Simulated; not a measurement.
# S8Cu4Ag2Ge2, PBE: a self-consistent calculation at fixed positions

Program: an electronic-structure code (development build), plane waves with its own PAW datasets. The cell is disordered. It was generated, and needn't be a real material.

## Input

Lengths are in Å, energies in eV and positions fractional. Keys for the starting density, mixing and convergence are left out.

```yaml
crystal:
  lattice:
    - [7.59224, -0.570605, -0.812858]
    - [-0.481537, 6.301846, -0.7895]
    - [0.100353, 0.798786, 6.595962]
  atoms:
    - { symbol: S, position: [0.097222, 0.638994, 0.455762] }
    - { symbol: S, position: [0.138097, 0.104177, 0.762693] }
    - { symbol: S, position: [0.405381, 0.262899, 0.046399] }
    - { symbol: S, position: [0.92707, 0.751004, 0.136156] }
    - { symbol: S, position: [0.676525, 0.666124, 0.858232] }
    - { symbol: S, position: [0.878496, 0.453995, 0.683208] }
    - { symbol: Cu, position: [0.402623, 0.83633, 0.657403] }
    - { symbol: Cu, position: [0.70743, 0.447171, 0.309917] }
    - { symbol: Cu, position: [0.266232, 0.848393, 0.051424] }
    - { symbol: Cu, position: [0.090208, 0.41837, 0.025094] }
    - { symbol: S, position: [0.982617, 0.122725, 0.288394] }
    - { symbol: S, position: [0.36988, 0.541519, 0.30822] }
    - { symbol: Ag, position: [0.781519, 0.002251, 0.604074] }
    - { symbol: Ag, position: [0.486495, 0.309903, 0.644603] }
    - { symbol: Ge, position: [0.726086, 0.18458, 0.981447] }
    - { symbol: Ge, position: [0.616138, 0.84849, 0.212535] }
kpoints:
  mp_grid: { grid: [3, 3, 3], shift: [0.5, 0.5, 0.5] }
magnetization:
  spin_polarized: false
scf:
  occupations: { method: fermi_dirac }
  lower_state_search: "off"
hamiltonian:
  pseudopotentials: { kind: paw }
  xc: pbe
basis:
  ecutwfc: 420
```

## Result

- Free energy: -57480.2643 eV per cell, -3592.5165 eV per atom (its zero depends on the PAW datasets)
- Energy extrapolated to zero smearing: -57480.1246 eV per cell
- Valence electrons: 190
- k-points at the start of the run: 14
- Spin: not polarised

Electrons near each atom are the smooth valence density's integral over a sphere (radii in Å: S 1.32, Cu 1.40, Ag 1.40, Ge 1.40). The spheres may overlap, only waves up to 11 Å⁻¹ are summed, and the values aren't ionic charges.

| Atom | Electrons |
|---|---|
| S 1 | 5.05 |
| S 2 | 5.01 |
| S 3 | 5.09 |
| S 4 | 5.11 |
| S 5 | 5.11 |
| S 6 | 5.07 |
| Cu 7 | 18.01 |
| Cu 8 | 18.14 |
| Cu 9 | 18.08 |
| Cu 10 | 18.11 |
| S 11 | 5.04 |
| S 12 | 5.11 |
| Ag 13 | 17.88 |
| Ag 14 | 17.86 |
| Ge 15 | 12.61 |
| Ge 16 | 12.63 |

Long-wave Fourier components of the smooth valence density, as its integral over the cell times exp(-iG·r), in electrons:

| h k l | d, Å | Re | Im |
|---|---|---|---|
| 1 0 0 | 7.548 | -20.7 | 14.0 |
| 0 0 1 | 6.611 | 11.1 | 0.56 |
| 0 1 0 | 6.309 | 2.42 | -0.94 |
| 1 0 -1 | 5.242 | 9.27 | -8.98 |
| 1 -1 0 | 5.204 | -29.3 | 8.39 |
| 1 0 1 | 4.741 | 28.1 | -31.9 |
| 0 1 -1 | 4.608 | -13.2 | -21.5 |
| 1 1 0 | 4.545 | 11.2 | -6.84 |
| 0 1 1 | 4.522 | 6.31 | 18.1 |
| 1 -1 -1 | 4.200 | -15.5 | 7.90 |
| 1 -1 1 | 3.986 | -23.3 | 2.77 |
| 1 1 -1 | 3.882 | 0.91 | -10.8 |
| 2 0 0 | 3.774 | -19.9 | -6.12 |
| 1 1 1 | 3.621 | -23.2 | -8.16 |

This state isn't known to be the ground state.
